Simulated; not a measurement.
# Mo4Li4S8, a composed functional: a self-consistent calculation at fixed positions

Program: an electronic-structure code (development build), plane waves with its own PAW datasets. The cell is strained, with displaced atoms. It was generated, and needn't be a real material.

## Input

Lengths are in Å, energies in eV and positions fractional. Keys for the starting density, mixing and convergence are left out.

```yaml
crystal:
  lattice:
    - [3.782275, 5.496045, -0.02308]
    - [-3.104316, 5.421248, 0.107363]
    - [-0.014135, 0.286786, 6.123286]
  atoms:
    - { symbol: Mo, position: [0.512978, 0.238939, 0.524353] }
    - { symbol: Mo, position: [0.485638, 0.764866, 0.465859] }
    - { symbol: Li, position: [0.995051, 0.694838, 0.039745] }
    - { symbol: Li, position: [0.983725, 0.280403, 0.969977] }
    - { symbol: Mo, position: [0.921594, 0.760378, 0.491205] }
    - { symbol: Mo, position: [0.063771, 0.220962, 0.518931] }
    - { symbol: S, position: [0.127099, 0.398453, 0.748301] }
    - { symbol: S, position: [0.922276, 0.528495, 0.251361] }
    - { symbol: S, position: [0.721756, 0.840033, 0.763001] }
    - { symbol: S, position: [0.345888, 0.027702, 0.244177] }
    - { symbol: S, position: [0.12339, 0.917138, 0.736409] }
    - { symbol: S, position: [0.865903, 0.084886, 0.202295] }
    - { symbol: S, position: [0.707051, 0.328252, 0.733922] }
    - { symbol: S, position: [0.294984, 0.641776, 0.27769] }
    - { symbol: Li, position: [0.503253, 0.211393, 0.011101] }
    - { symbol: Li, position: [0.488706, 0.775348, 0.996382] }
kpoints:
  mp_grid: { grid: [3, 3, 3], shift: [0.0, 0.0, 0.0] }
magnetization:
  spin_polarized: false
scf:
  occupations: { method: gaussian, width: 0.0146 }
  lower_state_search: "off"
hamiltonian:
  pseudopotentials: { kind: paw }
  xc: { exchange: { rpw86: 0.72, rpbe: 0.28 }, correlation: lda }
basis:
  ecutwfc: 420
```

## Result

- Free energy: -28409.6485 eV per cell, -1775.6030 eV per atom (its zero depends on the PAW datasets)
- Energy extrapolated to zero smearing: -28409.6485 eV per cell
- Valence electrons: 116
- k-points at the start of the run: 14
- Spin: not polarised

Electrons near each atom are the smooth valence density's integral over a sphere (radii in Å: Mo 1.40, Li 1.40, S 1.32). The spheres may overlap, only waves up to 11 Å⁻¹ are summed, and the values aren't ionic charges.

| Atom | Electrons |
|---|---|
| Mo 1 | 12.76 |
| Mo 2 | 13.32 |
| Li 3 | 3.97 |
| Li 4 | 3.98 |
| Mo 5 | 13.37 |
| Mo 6 | 13.53 |
| S 7 | 6.07 |
| S 8 | 6.02 |
| S 9 | 5.95 |
| S 10 | 6.17 |
| S 11 | 5.74 |
| S 12 | 5.50 |
| S 13 | 5.83 |
| S 14 | 5.78 |
| Li 15 | 2.93 |
| Li 16 | 3.20 |

Long-wave Fourier components of the smooth valence density, as the integral over the cell of the density times exp(-iG·r), in electrons:

| h k l | d, Å | Re | Im |
|---|---|---|---|
| 0 0 1 | 6.119 | -36.9 | -0.04 |
| 1 0 0 | 6.013 | 5.97 | 0.98 |
| 0 1 0 | 5.625 | 6.19 | 0.73 |
| 1 1 0 | 5.446 | -7.82 | -2.20 |
| 1 0 1 | 4.309 | -1.68 | 3.46 |
| 1 0 -1 | 4.269 | 6.42 | -1.25 |
| 0 1 1 | 4.247 | 5.26 | -1.01 |
| 1 1 1 | 4.186 | 1.65 | 0.28 |
| 0 1 -1 | 4.043 | -10.3 | -0.70 |
| 1 1 -1 | 3.960 | 6.31 | 0.88 |
| 1 -1 0 | 3.434 | -0.40 | 0.86 |
| 2 1 0 | 3.313 | -15.9 | -1.42 |
| 1 2 0 | 3.116 | 2.53 | -5.65 |
| 0 0 2 | 3.060 | 15.8 | -2.02 |

This state isn't known to be the ground state.
